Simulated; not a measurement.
# Ge2Cl6Rb2, PBE: a self-consistent calculation at fixed positions

Program: an electronic-structure code (development build), plane waves with its own PAW datasets. The cell is strained, with displaced atoms. It was generated, and needn't be a real material.

## Input

Lengths are in Å, energies in eV and positions fractional. Keys for the starting density, mixing and convergence are left out.

```yaml
crystal:
  lattice:
    - [7.810489, 0.11276, -0.059051]
    - [0.097981, 6.877544, -0.117615]
    - [-1.636634, -0.117345, 5.462248]
  atoms:
    - { symbol: Ge, position: [0.126478, 0.244365, 0.082234] }
    - { symbol: Ge, position: [0.878949, 0.756395, 0.928009] }
    - { symbol: Cl, position: [0.130471, 0.248282, 0.673757] }
    - { symbol: Cl, position: [0.867931, 0.748406, 0.325159] }
    - { symbol: Cl, position: [0.320007, 0.008834, 0.19312] }
    - { symbol: Cl, position: [0.681447, 0.505211, 0.821189] }
    - { symbol: Cl, position: [0.682146, 0.990042, 0.820848] }
    - { symbol: Cl, position: [0.325096, 0.495045, 0.185173] }
    - { symbol: Rb, position: [0.696545, 0.252622, 0.325768] }
    - { symbol: Rb, position: [0.296601, 0.748363, 0.67398] }
kpoints:
  mp_grid: { grid: [3, 3, 4], shift: [0.5, 0.0, 0.0] }
magnetization:
  spin_polarized: false
scf:
  occupations: { method: gaussian, width: 0.0291 }
  lower_state_search: "off"
hamiltonian:
  pseudopotentials: { kind: paw }
  xc: pbe
basis:
  ecutwfc: 420
```

## Result

- Free energy: -21614.4522 eV per cell, -2161.4452 eV per atom (its zero depends on the PAW datasets)
- Energy extrapolated to zero smearing: -21614.4522 eV per cell
- Valence electrons: 88
- k-points at the start of the run: 19
- Spin: not polarised

Electrons near each atom are the smooth valence density's integral over a sphere (radii in Å: Ge 1.40, Cl 1.28, Rb 1.40). The spheres may overlap, only waves up to 11 Å⁻¹ are summed, and the values aren't ionic charges.

| Atom | Electrons |
|---|---|
| Ge 1 | 12.95 |
| Ge 2 | 12.98 |
| Cl 3 | 6.23 |
| Cl 4 | 6.24 |
| Cl 5 | 6.30 |
| Cl 6 | 6.26 |
| Cl 7 | 6.30 |
| Cl 8 | 6.26 |
| Rb 9 | 7.45 |
| Rb 10 | 7.45 |

Long-wave Fourier components of the smooth valence density, as its integral over the cell times exp(-iG·r), in electrons:

| h k l | d, Å | Re | Im |
|---|---|---|---|
| 1 0 0 | 7.464 | 11.5 | -0.22 |
| 0 1 0 | 6.872 | 0.68 | 0.05 |
| 0 0 1 | 5.447 | 19.1 | -0.98 |
| 1 0 -1 | 5.184 | 17.4 | 0.41 |
| 1 1 0 | 5.101 | -12.3 | 0.33 |
| 1 -1 0 | 5.012 | 14.1 | -0.66 |
| 0 1 -1 | 4.342 | 13.4 | 0.38 |
| 1 1 -1 | 4.231 | -16.8 | 0.02 |
| 0 1 1 | 4.200 | -12.1 | 0.45 |
| 1 -1 -1 | 4.053 | 18.7 | 0.52 |
| 1 0 1 | 3.890 | 1.94 | 0.81 |
| 2 0 0 | 3.732 | -20.2 | -0.09 |
| 2 0 -1 | 3.613 | -4.98 | 0.24 |
| 0 2 0 | 3.436 | -21.9 | 0.04 |

This state isn't known to be the ground state.
